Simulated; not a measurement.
# Na2Nd2As2S8, PBE: a self-consistent calculation at fixed positions

Program: an electronic-structure code (development build), plane waves with its own PAW datasets. The cell is a known structure type with other elements put in, then strained and with its atoms displaced. It was generated, and needn't be a real material.

## Input

Lengths are in Å, energies in eV and positions fractional. Keys for the starting density, mixing and convergence are left out.

```yaml
crystal:
  lattice:
    - [-10.222873, -0.128587, -0.075525]
    - [-0.038514, -4.998228, 3.356166]
    - [0.089604, 5.064717, 3.454095]
  atoms:
    - { symbol: Na, position: [0.741333, 0.813019, 0.431782] }
    - { symbol: Na, position: [0.250715, 0.443326, 0.772393] }
    - { symbol: Nd, position: [0.503204, 0.045732, 0.047759] }
    - { symbol: Nd, position: [0.008105, 0.036005, 0.034255] }
    - { symbol: As, position: [0.25504, 0.796706, 0.330217] }
    - { symbol: As, position: [0.759496, 0.37785, 0.796141] }
    - { symbol: S, position: [0.441993, 0.589056, 0.185032] }
    - { symbol: S, position: [0.567814, 0.190538, 0.640372] }
    - { symbol: S, position: [0.080711, 0.628211, 0.154976] }
    - { symbol: S, position: [0.937811, 0.182165, 0.61355] }
    - { symbol: S, position: [0.240139, 0.864896, 0.746575] }
    - { symbol: S, position: [0.735736, 0.72461, 0.872937] }
    - { symbol: S, position: [0.741041, 0.314665, 0.140802] }
    - { symbol: S, position: [0.254575, 0.123492, 0.306091] }
kpoints:
  mp_grid: { grid: [2, 3, 3], shift: [0.0, 0.5, 0.5] }
magnetization:
  spin_polarized: false
scf:
  occupations: { method: fermi_dirac }
  lower_state_search: "off"
hamiltonian:
  pseudopotentials: { kind: paw }
  xc: pbe
basis:
  ecutwfc: 420
```

## Result

- Free energy: -34571.8356 eV per cell, -2469.4168 eV per atom (its zero depends on the PAW datasets)
- Energy extrapolated to zero smearing: -34571.1345 eV per cell
- Valence electrons: 124
- k-points at the start of the run: 10
- Spin: not polarised

Electrons near each atom are the smooth valence density's integral over a sphere (radii in Å: Na 1.40, Nd 1.40, As 1.40, S 1.32). The spheres may overlap, only waves up to 11 Å⁻¹ are summed, and the values aren't ionic charges.

| Atom | Electrons |
|---|---|
| Na 1 | 8.24 |
| Na 2 | 8.29 |
| Nd 3 | 11.42 |
| Nd 4 | 11.42 |
| As 5 | 14.63 |
| As 6 | 14.66 |
| S 7 | 5.27 |
| S 8 | 5.30 |
| S 9 | 5.45 |
| S 10 | 5.30 |
| S 11 | 5.29 |
| S 12 | 5.62 |
| S 13 | 5.34 |
| S 14 | 5.59 |

Long-wave Fourier components of the smooth valence density, as its integral over the cell times exp(-iG·r), in electrons:

| h k l | d, Å | Re | Im |
|---|---|---|---|
| 1 0 0 | 10.220 | -1.06 | -0.75 |
| 0 0 1 | 5.689 | 14.7 | -1.28 |
| 0 1 0 | 5.589 | 11.0 | 0.29 |
| 2 0 0 | 5.110 | -26.4 | -2.71 |
| 0 1 -1 | 5.030 | -19.1 | 5.67 |
| 1 0 -1 | 5.028 | 18.0 | 1.90 |
| 1 0 1 | 4.916 | -16.6 | 6.85 |
| 1 1 0 | 4.908 | 17.2 | -6.88 |
| 1 -1 0 | 4.899 | -15.7 | -7.11 |
| 1 1 -1 | 4.558 | 1.96 | 0.96 |
| 1 -1 1 | 4.468 | -2.76 | -3.39 |
| 2 0 -1 | 3.852 | 19.5 | 7.74 |
| 2 1 0 | 3.775 | 22.3 | -15.5 |
| 2 -1 0 | 3.767 | 17.8 | 11.4 |

This state isn't known to be the ground state.
